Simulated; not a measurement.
# Yb4Sb4Cd2, PBE: a self-consistent calculation at fixed positions

Program: an electronic-structure code (development build), plane waves with its own PAW datasets. The cell is a crystal's, with a point defect. It was generated, and needn't be a real material.

## Input

Lengths are in Å, energies in eV and positions fractional. Keys for the starting density, mixing and convergence are left out.

```yaml
crystal:
  lattice:
    - [4.717221, 0.05368, -0.045212]
    - [2.257385, -8.890294, -0.05458]
    - [0.07027, -0.026353, -7.301201]
  atoms:
    - { symbol: Yb, position: [0.302755, 0.399034, 0.465052] }
    - { symbol: Yb, position: [0.688664, 0.605051, 0.968775] }
    - { symbol: Yb, position: [0.478693, 0.043329, 0.777173] }
    - { symbol: Sb, position: [0.525814, 0.954781, 0.27711] }
    - { symbol: Cd, position: [0.102504, 0.801695, 0.602385] }
    - { symbol: Cd, position: [0.897035, 0.190628, 0.101685] }
    - { symbol: Sb, position: [0.064203, 0.867497, 0.99366] }
    - { symbol: Sb, position: [0.936291, 0.132926, 0.501488] }
    - { symbol: Sb, position: [0.32055, 0.354092, 0.993105] }
    - { symbol: Yb, position: [0.678426, 0.638639, 0.494832] }
kpoints:
  mp_grid: { grid: [4, 2, 3], shift: [0.5, 0.5, 0.0] }
magnetization:
  spin_polarized: false
scf:
  occupations: { method: fermi_dirac }
  lower_state_search: "off"
hamiltonian:
  pseudopotentials: { kind: paw }
  xc: pbe
basis:
  ecutwfc: 420
```

## Result

- Free energy: -97629.1269 eV per cell, -9762.9127 eV per atom (its zero depends on the PAW datasets)
- Energy extrapolated to zero smearing: -97628.9117 eV per cell
- Valence electrons: 196
- k-points at the start of the run: 12
- Spin: not polarised

Electrons near each atom are the smooth valence density's integral over a sphere (radii in Å: Yb 1.40, Sb 1.40, Cd 1.40). The spheres may overlap, only waves up to 11 Å⁻¹ are summed, and the values aren't ionic charges.

| Atom | Electrons |
|---|---|
| Yb 1 | 21.98 |
| Yb 2 | 21.95 |
| Yb 3 | 22.00 |
| Sb 4 | 12.98 |
| Cd 5 | 18.83 |
| Cd 6 | 18.72 |
| Sb 7 | 13.13 |
| Sb 8 | 13.12 |
| Sb 9 | 13.15 |
| Yb 10 | 22.11 |

Long-wave Fourier components of the smooth valence density, as its integral over the cell times exp(-iG·r), in electrons:

| h k l | d, Å | Re | Im |
|---|---|---|---|
| 0 1 0 | 8.915 | 7.71 | 4.84 |
| 0 0 1 | 7.300 | -7.00 | 8.64 |
| 0 1 1 | 5.669 | -7.17 | -2.21 |
| 0 1 -1 | 5.627 | 23.4 | -19.3 |
| 1 0 0 | 4.585 | -10.7 | 6.06 |
| 1 1 0 | 4.533 | -6.86 | -5.79 |
| 0 2 0 | 4.458 | 3.24 | -13.7 |
| 1 0 1 | 3.912 | 10.4 | 6.28 |
| 1 1 1 | 3.887 | -5.45 | -19.6 |
| 1 0 -1 | 3.853 | -8.00 | 20.8 |
| 0 2 1 | 3.817 | 10.9 | 2.17 |
| 1 1 -1 | 3.816 | 9.81 | -5.09 |
| 0 2 -1 | 3.792 | -7.55 | -9.63 |
| 1 -1 0 | 3.736 | 30.5 | -3.60 |

This state isn't known to be the ground state.
